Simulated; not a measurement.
# Te2Ag3Mg3, BLYP: a self-consistent calculation at fixed positions

Program: an electronic-structure code (development build), plane waves with its own PAW datasets. The cell is a crystal's, with a point defect. It was generated, and needn't be a real material.

## Input

Lengths are in Å, energies in eV and positions fractional. Keys for the starting density, mixing and convergence are left out.

```yaml
crystal:
  lattice:
    - [3.952272, 6.88075, -0.012662]
    - [-3.92717, 6.866258, -0.045138]
    - [0.017542, -0.018025, 4.251934]
  atoms:
    - { symbol: Te, position: [0.618817, 0.401464, 0.513485] }
    - { symbol: Te, position: [0.426027, 0.995164, 0.581225] }
    - { symbol: Ag, position: [0.351456, 0.351409, 0.051081] }
    - { symbol: Ag, position: [0.661858, 0.673933, 0.971146] }
    - { symbol: Ag, position: [0.987409, 0.020056, 0.474197] }
    - { symbol: Mg, position: [0.264647, 0.763295, 0.976603] }
    - { symbol: Mg, position: [0.734172, 0.012355, 0.049423] }
    - { symbol: Mg, position: [0.996989, 0.224512, 0.030032] }
kpoints:
  mp_grid: { grid: [3, 3, 4], shift: [0.0, 0.5, 0.0] }
magnetization:
  spin_polarized: false
scf:
  occupations: { method: fermi_dirac, width: 0.0176 }
  lower_state_search: "off"
hamiltonian:
  pseudopotentials: { kind: paw }
  xc: blyp
basis:
  ecutwfc: 420
```

## Result

- Free energy: -42592.1680 eV per cell, -5324.0210 eV per atom (its zero depends on the PAW datasets)
- Energy extrapolated to zero smearing: -42592.1656 eV per cell
- Valence electrons: 119
- k-points at the start of the run: 19
- Spin: not polarised

Electrons near each atom are the smooth valence density's integral over a sphere (radii in Å: Te 1.40, Ag 1.40, Mg 1.40). The spheres may overlap, only waves up to 11 Å⁻¹ are summed, and the values aren't ionic charges.

| Atom | Electrons |
|---|---|
| Te 1 | 14.06 |
| Te 2 | 14.07 |
| Ag 3 | 17.92 |
| Ag 4 | 17.97 |
| Ag 5 | 18.14 |
| Mg 6 | 8.74 |
| Mg 7 | 8.76 |
| Mg 8 | 8.83 |

Long-wave Fourier components of the smooth valence density, as its integral over the cell times exp(-iG·r), in electrons:

| h k l | d, Å | Re | Im |
|---|---|---|---|
| 1 1 0 | 6.873 | 15.3 | -9.08 |
| 1 0 0 | 6.847 | -17.9 | 5.62 |
| 0 1 0 | 6.825 | 12.8 | -9.13 |
| 0 0 1 | 4.252 | 15.6 | -0.48 |
| 2 1 0 | 3.967 | 34.8 | -2.18 |
| 1 2 0 | 3.955 | 18.5 | -6.96 |
| 1 -1 0 | 3.940 | 28.0 | 3.52 |
| 1 1 -1 | 3.630 | -29.0 | 11.3 |
| 0 1 -1 | 3.627 | -11.5 | 7.57 |
| 1 0 1 | 3.617 | -7.22 | -11.1 |
| 1 0 -1 | 3.607 | -6.48 | 4.43 |
| 1 1 1 | 3.602 | -8.68 | 0.77 |
| 0 1 1 | 3.591 | -28.3 | 10.1 |
| 2 2 0 | 3.437 | 4.30 | 3.73 |

This state isn't known to be the ground state.
